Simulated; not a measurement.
# IrCa2N2, a composed functional: a self-consistent calculation at fixed positions

Program: an electronic-structure code (development build), plane waves with its own PAW datasets. The cell is a known structure type with other elements put in, at an estimated volume. It was generated, and needn't be a real material.

## Input

Lengths are in Å, energies in eV and positions fractional. Keys for the starting density, mixing and convergence are left out.

```yaml
crystal:
  lattice:
    - [0.0, 3.622871, 0.0]
    - [3.622871, 0.0, 0.0]
    - [1.811436, 1.811436, -6.398687]
  atoms:
    - { symbol: Ir, position: [0.0, 0.0, 0.0], spin: 1.0 }
    - { symbol: Ca, position: [0.336, 0.336, 0.328] }
    - { symbol: Ca, position: [0.664, 0.664, 0.672] }
    - { symbol: "N", position: [0.1455, 0.1455, 0.709] }
    - { symbol: "N", position: [0.8545, 0.8545, 0.291] }
kpoints:
  mp_grid: { grid: [5, 5, 3], shift: [0, 0, 0] }
magnetization:
  spin_polarized: true
scf:
  occupations: { method: fermi_dirac }
hamiltonian:
  pseudopotentials: { kind: paw }
  xc:
    exchange: pbe
    correlation: pbe
    exx: { coeff: 0.319, omega: 0.196 }
basis:
  ecutwfc: 420
```

## Result

- Free energy: -16343.4234 eV per cell, -3268.6847 eV per atom (its zero depends on the PAW datasets)
- Energy extrapolated to zero smearing: -16343.4184 eV per cell
- Valence electrons: 47
- k-points at the start of the run: 24
- Spin: collinear
- Total spin moment of the cell: about -1.0 μB

Electrons near each atom are the smooth valence density's integral over a sphere (radii in Å: Ir 1.40, Ca 1.40, N 1.02). The spheres may overlap, only waves up to 11 Å⁻¹ are summed, and the values aren't ionic charges. The spin moments are the program's own, from other spheres that don't overlap.

| Atom | Electrons | Spin moment, μB |
|---|---|---|
| Ir 1 | 16.35 | -0.40 |
| Ca 2 | 8.50 | -0.02 |
| Ca 3 | 8.50 | -0.02 |
| N 4 | 4.95 | -0.08 |
| N 5 | 4.95 | -0.08 |

Long-wave Fourier components of the smooth valence density, as its integral over the cell times exp(-iG·r), in electrons:

| h k l | d, Å | Re | Im |
|---|---|---|---|
| 0 0 1 | 6.399 | 4.70 | 0.00 |
| 0 1 0 | 3.486 | 9.43 | 0.00 |
| 0 1 1 | 3.486 | 9.43 | 0.00 |
| 1 0 0 | 3.486 | 9.43 | 0.00 |
| 1 0 1 | 3.486 | 9.43 | 0.00 |
| 0 0 2 | 3.199 | -2.26 | 0.00 |
| 0 1 2 | 2.761 | 13.5 | 0.00 |
| 0 1 -1 | 2.761 | 13.5 | 0.00 |
| 1 0 2 | 2.761 | 13.5 | 0.00 |
| 1 0 -1 | 2.761 | 13.5 | 0.00 |
| 1 1 1 | 2.562 | 23.6 | 0.00 |
| 1 -1 0 | 2.562 | 24.0 | 0.00 |
| 1 1 0 | 2.378 | 1.62 | 0.00 |
| 1 1 2 | 2.378 | 1.62 | 0.00 |

This state isn't known to be the ground state.
